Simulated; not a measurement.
# Fe4Br8, r2SCAN: a self-consistent calculation at fixed positions

Program: an electronic-structure code (development build), plane waves with its own PAW datasets. The cell is a slab in vacuum. It was generated, and needn't be a real material.

## Input

Lengths are in Å, energies in eV and positions fractional. Keys for the starting density, mixing and convergence are left out.

```yaml
crystal:
  lattice:
    - [3.68487, 0.0, 0.0]
    - [0.036734, -5.98234, 0.0]
    - [0.0, 0.0, 28.21809004]
  atoms:
    - { symbol: Fe, position: [0.27756, 0.022027, 0.34396308] }
    - { symbol: Fe, position: [0.772804, 0.978505, 0.4522294] }
    - { symbol: Fe, position: [0.220011, 0.985098, 0.56733613] }
    - { symbol: Fe, position: [0.69832, 0.959146, 0.67061284] }
    - { symbol: Br, position: [0.77399, 0.278776, 0.30122521] }
    - { symbol: Br, position: [0.156356, 0.21922, 0.41292241] }
    - { symbol: Br, position: [0.690982, 0.198445, 0.52240495] }
    - { symbol: Br, position: [0.193135, 0.22301, 0.61915385] }
    - { symbol: Br, position: [0.783494, 0.696366, 0.38116046] }
    - { symbol: Br, position: [0.273116, 0.684514, 0.48906294] }
    - { symbol: Br, position: [0.699851, 0.689159, 0.60542774] }
    - { symbol: Br, position: [0.137434, 0.720517, 0.69877479] }
kpoints:
  mp_grid: { grid: [5, 3, 1], shift: [0.0, 0.0, 0.0] }
magnetization:
  spin_polarized: false
scf:
  occupations: { method: fermi_dirac }
  lower_state_search: "off"
hamiltonian:
  pseudopotentials: { kind: paw }
  xc: r2scan
efield:
  axis: 3
  dipole_correction: true
basis:
  ecutwfc: 500
```

## Result

- Free energy: -40283.8407 eV per cell, -3356.9867 eV per atom (its zero depends on the PAW datasets)
- Energy extrapolated to zero smearing: -40283.8252 eV per cell
- Valence electrons: 120
- k-points at the start of the run: 8
- Spin: not polarised

Electrons near each atom are the smooth valence density's integral over a sphere (radii in Å: Fe 1.40, Br 1.40). The spheres may overlap, only waves up to 11 Å⁻¹ are summed, and the values aren't ionic charges.

| Atom | Electrons |
|---|---|
| Fe 1 | 15.10 |
| Fe 2 | 15.38 |
| Fe 3 | 15.69 |
| Fe 4 | 15.30 |
| Br 5 | 6.02 |
| Br 6 | 6.23 |
| Br 7 | 6.16 |
| Br 8 | 6.41 |
| Br 9 | 6.04 |
| Br 10 | 6.05 |
| Br 11 | 6.10 |
| Br 12 | 6.16 |

Long-wave Fourier components of the smooth valence density, as the integral over the cell of the density times exp(-iG·r), in electrons:

| h k l | d, Å | Re | Im |
|---|---|---|---|
| 0 0 1 | 28.218 | -85.9 | 3.74 |
| 0 0 2 | 14.109 | 17.0 | -3.06 |
| 0 0 3 | 9.406 | 25.6 | -0.78 |
| 0 0 4 | 7.054 | -19.5 | 2.72 |
| 0 1 0 | 5.982 | 52.4 | 4.41 |
| 0 1 1 | 5.852 | -51.7 | -0.45 |
| 0 1 -1 | 5.852 | -25.7 | -5.46 |
| 0 0 5 | 5.644 | -5.59 | -0.87 |
| 0 1 2 | 5.508 | 17.5 | -1.70 |
| 0 1 -2 | 5.508 | 1.01 | 1.91 |
| 0 1 3 | 5.048 | 19.3 | 0.38 |
| 0 1 -3 | 5.048 | 4.57 | 2.16 |
| 0 0 6 | 4.703 | 12.6 | -0.52 |
| 0 1 4 | 4.563 | -24.2 | 1.41 |

This state isn't known to be the ground state. Spin polarisation was switched off, and a magnetic state may lie much lower.
